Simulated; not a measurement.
# Pd9Dy3, r2SCAN: a self-consistent calculation at fixed positions

Program: an electronic-structure code (development build), plane waves with its own PAW datasets. The cell is a known structure type with other elements put in, then strained and with its atoms displaced. It was generated, and needn't be a real material.

## Input

Lengths are in Å, energies in eV and positions fractional. Keys for the starting density, mixing and convergence are left out.

```yaml
crystal:
  lattice:
    - [2.66792, 4.40175, -0.143926]
    - [-2.6611, 4.397813, -0.039809]
    - [-0.172586, -3.106712, 8.758771]
  atoms:
    - { symbol: Pd, position: [0.575378, 0.081912, 0.256644] }
    - { symbol: Pd, position: [0.609, 0.557772, 0.242823] }
    - { symbol: Pd, position: [0.107226, 0.592347, 0.235454] }
    - { symbol: Pd, position: [0.462183, 0.884936, 0.773264] }
    - { symbol: Pd, position: [0.881458, 0.434988, 0.756359] }
    - { symbol: Pd, position: [0.406855, 0.422634, 0.750569] }
    - { symbol: Dy, position: [0.16357, 0.101473, 0.411081] }
    - { symbol: Dy, position: [0.860457, 0.86149, 0.572562] }
    - { symbol: Pd, position: [0.338109, 0.309411, 0.990313] }
    - { symbol: Pd, position: [0.672407, 0.649611, 0.014099] }
    - { symbol: Pd, position: [0.488633, 0.504684, 0.501825] }
    - { symbol: Dy, position: [0.975516, 0.981317, 0.000427] }
kpoints:
  mp_grid: { grid: [4, 4, 2], shift: [0.5, 0.5, 0.0] }
magnetization:
  spin_polarized: false
scf:
  occupations: { method: fermi_dirac, width: 0.0553 }
  lower_state_search: standard
hamiltonian:
  pseudopotentials: { kind: paw }
  xc: r2scan
basis:
  ecutwfc: 500
```

## Result

- Free energy: -94717.8923 eV per cell, -7893.1577 eV per atom (its zero depends on the PAW datasets)
- Energy extrapolated to zero smearing: -94717.6476 eV per cell
- Valence electrons: 222
- k-points at the start of the run: 16
- Spin: not polarised

Electrons near each atom are the smooth valence density's integral over a sphere (radii in Å: Pd 1.40, Dy 1.40). The spheres may overlap, only waves up to 11 Å⁻¹ are summed, and the values aren't ionic charges.

| Atom | Electrons |
|---|---|
| Pd 1 | 17.60 |
| Pd 2 | 17.68 |
| Pd 3 | 17.68 |
| Pd 4 | 17.76 |
| Pd 5 | 17.72 |
| Pd 6 | 17.64 |
| Dy 7 | 17.94 |
| Dy 8 | 17.87 |
| Pd 9 | 17.58 |
| Pd 10 | 17.69 |
| Pd 11 | 17.57 |
| Dy 12 | 17.83 |

Long-wave Fourier components of the smooth valence density, as its integral over the cell times exp(-iG·r), in electrons:

| h k l | d, Å | Re | Im |
|---|---|---|---|
| 0 0 1 | 8.687 | 7.86 | -2.10 |
| 0 1 0 | 4.496 | -19.0 | 6.20 |
| 1 0 0 | 4.447 | -24.2 | 5.66 |
| 1 0 -1 | 4.376 | 1.15 | 6.13 |
| 1 1 -1 | 4.365 | -20.9 | 1.71 |
| 0 0 2 | 4.343 | -11.0 | 3.22 |
| 0 1 -1 | 4.284 | -5.43 | 3.46 |
| 1 1 0 | 4.116 | -2.31 | 4.02 |
| 0 1 1 | 3.755 | -3.61 | -4.87 |
| 1 1 -2 | 3.716 | -2.51 | 7.08 |
| 1 0 1 | 3.642 | -2.62 | 1.02 |
| 1 0 -2 | 3.527 | 0.01 | 3.06 |
| 0 1 -2 | 3.409 | 4.99 | -8.68 |
| 1 1 1 | 3.295 | -2.82 | -2.33 |

This state isn't known to be the ground state.
